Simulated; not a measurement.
# O4Se3Ti4, PBE: a self-consistent calculation at fixed positions

Program: an electronic-structure code (development build), plane waves with its own PAW datasets. The cell is a known structure type with other elements put in, then strained and with its atoms displaced. It was generated, and needn't be a real material.

## Input

Lengths are in Å, energies in eV and positions fractional. Keys for the starting density, mixing and convergence are left out.

```yaml
crystal:
  lattice:
    - [-7.783324, 0.02011, -0.008526]
    - [0.00953, -3.695587, 0.007398]
    - [0.001718, 1.835924, 5.951176]
  atoms:
    - { symbol: O, position: [0.00896, 0.996808, 0.996284] }
    - { symbol: O, position: [0.496677, 0.028451, 0.026821] }
    - { symbol: O, position: [0.761071, 0.706329, 0.365129] }
    - { symbol: O, position: [0.236961, 0.67094, 0.39071] }
    - { symbol: Se, position: [0.638861, 0.346271, 0.716885] }
    - { symbol: Se, position: [0.36523, 0.356922, 0.710616] }
    - { symbol: Se, position: [0.988059, 0.316815, 0.62992] }
    - { symbol: Ti, position: [0.767045, 0.093935, 0.155215] }
    - { symbol: Ti, position: [0.234888, 0.062749, 0.173624] }
    - { symbol: Ti, position: [0.999913, 0.610063, 0.179731] }
    - { symbol: Ti, position: [0.482422, 0.607374, 0.235369] }
kpoints:
  mp_grid: { grid: [3, 5, 3], shift: [0.0, 0.5, 0.0] }
magnetization:
  spin_polarized: true
scf:
  occupations: { method: fermi_dirac }
hamiltonian:
  pseudopotentials: { kind: paw }
  xc: pbe
basis:
  ecutwfc: 420
```

## Result

- Free energy: -28676.9738 eV per cell, -2606.9976 eV per atom (its zero depends on the PAW datasets)
- Energy extrapolated to zero smearing: -28676.8184 eV per cell
- Valence electrons: 120
- k-points at the start of the run: 23
- Spin: collinear, with every site's spin moment under 0.01 μB

Electrons near each atom are the smooth valence density's integral over a sphere (radii in Å: O 0.95, Se 1.40, Ti 1.40). The spheres may overlap, only waves up to 11 Å⁻¹ are summed, and the values aren't ionic charges.

| Atom | Electrons |
|---|---|
| O 1 | 5.64 |
| O 2 | 5.57 |
| O 3 | 5.55 |
| O 4 | 5.56 |
| Se 5 | 15.12 |
| Se 6 | 15.11 |
| Se 7 | 14.75 |
| Ti 8 | 10.96 |
| Ti 9 | 11.11 |
| Ti 10 | 11.20 |
| Ti 11 | 10.90 |

Long-wave Fourier components of the smooth valence density, as its integral over the cell times exp(-iG·r), in electrons:

| h k l | d, Å | Re | Im |
|---|---|---|---|
| 1 0 0 | 7.783 | -1.37 | -0.29 |
| 0 0 1 | 5.955 | 2.56 | -7.25 |
| 1 0 -1 | 4.734 | 0.38 | 8.34 |
| 1 0 1 | 4.724 | -3.76 | -7.05 |
| 2 0 0 | 3.892 | 8.83 | 3.62 |
| 0 1 0 | 3.534 | -11.4 | -19.1 |
| 0 1 -1 | 3.526 | -13.1 | 19.1 |
| 2 0 -1 | 3.261 | 4.55 | -10.6 |
| 2 0 1 | 3.254 | 5.78 | 7.79 |
| 1 -1 0 | 3.224 | 2.70 | -2.05 |
| 1 -1 1 | 3.217 | 4.11 | -2.87 |
| 1 1 0 | 3.211 | 8.12 | 3.05 |
| 1 1 -1 | 3.206 | 5.03 | 0.22 |
| 0 0 2 | 2.977 | -30.0 | -32.8 |

This state isn't known to be the ground state.
